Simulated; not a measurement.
# Co6Ga6, a composed functional: a self-consistent calculation at fixed positions

Program: an electronic-structure code (development build), plane waves with its own PAW datasets. The cell is a known structure type with other elements put in, then strained and with its atoms displaced. It was generated, and needn't be a real material.

## Input

Lengths are in Å, energies in eV and positions fractional. Keys for the starting density, mixing and convergence are left out.

```yaml
crystal:
  lattice:
    - [-0.052049, 3.456335, -0.07398]
    - [7.382148, -1.839261, -0.034832]
    - [-2.121011, 0.21706, -8.636701]
  atoms:
    - { symbol: Co, position: [0.490172, 0.932981, 0.180867] }
    - { symbol: Co, position: [0.490901, 0.081882, 0.832713] }
    - { symbol: Co, position: [0.154573, 0.29287, 0.551568] }
    - { symbol: Co, position: [0.843731, 0.692974, 0.460889] }
    - { symbol: Ga, position: [0.742894, 0.523833, 0.191877] }
    - { symbol: Ga, position: [0.221623, 0.474064, 0.805985] }
    - { symbol: Ga, position: [0.464572, 0.871972, 0.414779] }
    - { symbol: Ga, position: [0.55172, 0.095871, 0.576207] }
    - { symbol: Co, position: [0.146122, 0.291325, 0.172734] }
    - { symbol: Co, position: [0.82202, 0.673369, 0.82415] }
    - { symbol: Ga, position: [0.858995, 0.745091, 0.096239] }
    - { symbol: Ga, position: [0.15239, 0.270535, 0.900478] }
kpoints:
  mp_grid: { grid: [5, 3, 2], shift: [0.0, 0.5, 0.0] }
magnetization:
  spin_polarized: false
scf:
  occupations: { method: fermi_dirac }
  lower_state_search: "off"
hamiltonian:
  pseudopotentials: { kind: paw }
  xc:
    exchange: { pbe: { weight: 1.0, kappa: 0.609, mu: 0.2599 } }
    correlation: lda
basis:
  ecutwfc: 420
```

## Result

- Free energy: -53968.9456 eV per cell, -4497.4121 eV per atom (its zero depends on the PAW datasets)
- Energy extrapolated to zero smearing: -53968.5843 eV per cell
- Valence electrons: 180
- k-points at the start of the run: 16
- Spin: not polarised

Electrons near each atom are the smooth valence density's integral over a sphere (radii in Å: Co 1.39, Ga 1.40). The spheres may overlap, only waves up to 11 Å⁻¹ are summed, and the values aren't ionic charges.

| Atom | Electrons |
|---|---|
| Co 1 | 16.69 |
| Co 2 | 16.70 |
| Co 3 | 16.46 |
| Co 4 | 16.48 |
| Ga 5 | 12.48 |
| Ga 6 | 12.90 |
| Ga 7 | 12.89 |
| Ga 8 | 12.77 |
| Co 9 | 16.36 |
| Co 10 | 16.55 |
| Ga 11 | 12.76 |
| Ga 12 | 13.09 |

Long-wave Fourier components of the smooth valence density, as its integral over the cell times exp(-iG·r), in electrons:

| h k l | d, Å | Re | Im |
|---|---|---|---|
| 0 0 1 | 8.651 | 5.87 | 0.39 |
| 0 1 0 | 7.160 | -0.28 | -1.27 |
| 0 1 -1 | 6.262 | -27.8 | 1.42 |
| 0 1 1 | 4.985 | 10.7 | -7.26 |
| 0 0 2 | 4.325 | -6.94 | -0.22 |
| 0 1 -2 | 4.144 | 22.9 | 4.71 |
| 0 2 -1 | 3.612 | -25.9 | -2.05 |
| 0 2 0 | 3.580 | -23.1 | -5.08 |
| 0 1 2 | 3.377 | -7.75 | -1.33 |
| 1 -1 0 | 3.371 | 7.56 | -0.31 |
| 1 0 0 | 3.342 | -3.45 | 0.57 |
| 1 -1 1 | 3.248 | 10.5 | -2.54 |
| 0 2 -2 | 3.131 | -50.6 | -1.87 |
| 1 0 -1 | 3.130 | -4.19 | -3.04 |

This state isn't known to be the ground state.
